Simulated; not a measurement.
# N3SiC5B2, PBE: a self-consistent calculation at fixed positions

Program: an electronic-structure code (development build), plane waves with its own PAW datasets. The cell is a stack of two films. It was generated, and needn't be a real material.

## Input

Lengths are in Å, energies in eV and positions fractional. Keys for the starting density, mixing and convergence are left out.

```yaml
crystal:
  lattice:
    - [4.043401, -0.013267, 0.013407]
    - [-0.011062, 3.288456, 0.017088]
    - [0.019049, 0.02912, 5.689622]
  atoms:
    - { symbol: "N", position: [0.253886, 0.411418, 0.125965] }
    - { symbol: Si, position: [0.02503, 0.893664, 0.146004] }
    - { symbol: C, position: [0.734794, 0.4307, 0.148986] }
    - { symbol: C, position: [0.315252, 0.104857, 0.442855] }
    - { symbol: C, position: [0.81356, 0.633496, 0.421327] }
    - { symbol: B, position: [0.850282, 0.124621, 0.688716] }
    - { symbol: B, position: [0.314023, 0.558935, 0.716787] }
    - { symbol: "N", position: [0.03643, 0.822055, 0.874767] }
    - { symbol: "N", position: [0.013122, 0.338687, 0.556177] }
    - { symbol: C, position: [0.541183, 0.827453, 0.553529] }
    - { symbol: C, position: [0.513244, 0.339908, 0.878012] }
kpoints:
  mp_grid: { grid: [5, 6, 3], shift: [0.0, 0.5, 0.5] }
magnetization:
  spin_polarized: false
scf:
  occupations: { method: fermi_dirac }
  lower_state_search: "off"
hamiltonian:
  pseudopotentials: { kind: paw }
  xc: pbe
basis:
  ecutwfc: 420
```

## Result

- Free energy: -3337.9164 eV per cell, -303.4469 eV per atom (its zero depends on the PAW datasets)
- Energy extrapolated to zero smearing: -3337.8762 eV per cell
- Valence electrons: 45
- k-points at the start of the run: 45
- Spin: not polarised

Electrons near each atom are the smooth valence density's integral over a sphere (radii in Å: N 1.02, Si 1.40, C 1.06, B 1.15). The spheres may overlap, only waves up to 11 Å⁻¹ are summed, and the values aren't ionic charges.

| Atom | Electrons |
|---|---|
| N 1 | 4.92 |
| Si 2 | 5.90 |
| C 3 | 3.84 |
| C 4 | 4.08 |
| C 5 | 4.44 |
| B 6 | 4.63 |
| B 7 | 4.14 |
| N 8 | 5.31 |
| N 9 | 5.74 |
| C 10 | 4.66 |
| C 11 | 3.99 |

Long-wave Fourier components of the smooth valence density, as its integral over the cell times exp(-iG·r), in electrons:

| h k l | d, Å | Re | Im |
|---|---|---|---|
| 0 0 1 | 5.689 | -2.34 | 1.85 |
| 1 0 0 | 4.043 | 4.04 | -1.73 |
| 1 0 1 | 3.306 | 0.49 | -1.56 |
| 0 1 0 | 3.288 | -4.58 | -1.76 |
| 1 0 -1 | 3.285 | 0.15 | -2.40 |
| 0 1 1 | 2.860 | -3.57 | 2.73 |
| 0 0 2 | 2.845 | 3.84 | -2.11 |
| 0 1 -1 | 2.834 | -0.92 | -2.49 |
| 1 -1 0 | 2.559 | 2.20 | -1.28 |
| 1 1 0 | 2.543 | -1.48 | 0.67 |
| 1 -1 -1 | 2.337 | 3.71 | -3.06 |
| 1 0 2 | 2.334 | 0.03 | -0.27 |
| 1 1 1 | 2.332 | 4.46 | 10.9 |
| 1 -1 1 | 2.331 | 0.94 | -4.86 |

This state isn't known to be the ground state.
